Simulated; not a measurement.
# ErLiCs2F6, PBE: a self-consistent calculation at fixed positions

Program: an electronic-structure code (development build), plane waves with its own PAW datasets. The cell is a known structure type with other elements put in, at an estimated volume. It was generated, and needn't be a real material.

## Input

Lengths are in Å, energies in eV and positions fractional. Keys for the starting density, mixing and convergence are left out.

```yaml
crystal:
  lattice:
    - [0.0, 4.21988618, 4.21988618]
    - [4.21988618, 0.0, 4.21988618]
    - [4.21988618, 4.21988618, 0.0]
  atoms:
    - { symbol: Er, position: [0.0, 0.0, 0.0], spin: 3.0 }
    - { symbol: Li, position: [0.5, 0.5, 0.5] }
    - { symbol: Cs, position: [0.25, 0.25, 0.25] }
    - { symbol: Cs, position: [0.75, 0.75, 0.75] }
    - { symbol: F, position: [0.742897547, 0.257102453, 0.257102453] }
    - { symbol: F, position: [0.257102453, 0.742897547, 0.742897547] }
    - { symbol: F, position: [0.257102453, 0.742897547, 0.257102453] }
    - { symbol: F, position: [0.742897547, 0.257102453, 0.742897547] }
    - { symbol: F, position: [0.257102453, 0.257102453, 0.742897547] }
    - { symbol: F, position: [0.742897547, 0.742897547, 0.257102453] }
kpoints:
  mp_grid: { grid: [4, 4, 4], shift: [0.0, 0.0, 0.0] }
magnetization:
  spin_polarized: true
scf:
  occupations: { method: fermi_dirac, width: 0.0158 }
hamiltonian:
  pseudopotentials: { kind: paw }
  xc: pbe
basis:
  ecutwfc: 420
```

## Result

- Free energy: -28498.6524 eV per cell, -2849.8652 eV per atom (its zero depends on the PAW datasets)
- Energy extrapolated to zero smearing: -28498.6524 eV per cell
- Valence electrons: 85
- k-points at the start of the run: 36 (the crystal's symmetry wasn't imposed)
- Spin: collinear
- Total spin moment of the cell: about 3.0 μB

Electrons near each atom are the smooth valence density's integral over a sphere (radii in Å: Er 1.40, Li 1.40, Cs 1.40, F 0.96). The spheres may overlap, only waves up to 11 Å⁻¹ are summed, and the values aren't ionic charges. The spin moments are the program's own, from other spheres that don't overlap.

| Atom | Electrons | Spin moment, μB |
|---|---|---|
| Er 1 | 20.11 | 2.90 |
| Li 2 | 3.31 | 0.00 |
| Cs 3 | 6.75 | 0.00 |
| Cs 4 | 6.75 | 0.00 |
| F 5 | 6.73 | 0.01 |
| F 6 | 6.73 | 0.01 |
| F 7 | 6.73 | 0.01 |
| F 8 | 6.73 | 0.01 |
| F 9 | 6.73 | 0.01 |
| F 10 | 6.73 | 0.01 |

Long-wave Fourier components of the smooth valence density, as its integral over the cell times exp(-iG·r), in electrons:

| h k l | d, Å | Re | Im |
|---|---|---|---|
| 0 0 1 | 4.873 | 14.0 | 0.00 |
| 0 1 0 | 4.873 | 14.0 | 0.00 |
| 1 0 0 | 4.873 | 14.0 | 0.00 |
| 1 1 1 | 4.873 | 14.0 | 0.00 |
| 0 1 1 | 4.220 | 21.9 | 0.00 |
| 1 0 1 | 4.220 | 21.9 | 0.00 |
| 1 1 0 | 4.220 | 21.9 | 0.00 |
| 0 1 -1 | 2.984 | 11.2 | 0.00 |
| 1 0 -1 | 2.984 | 11.2 | 0.00 |
| 1 1 2 | 2.984 | 11.2 | 0.00 |
| 1 -1 0 | 2.984 | 11.2 | 0.00 |
| 1 2 1 | 2.984 | 11.2 | 0.00 |
| 2 1 1 | 2.984 | 11.2 | 0.00 |
| 0 1 2 | 2.545 | 11.6 | 0.00 |

This state isn't known to be the ground state. An open f shell has many self-consistent states, and a run often ends in a higher one.
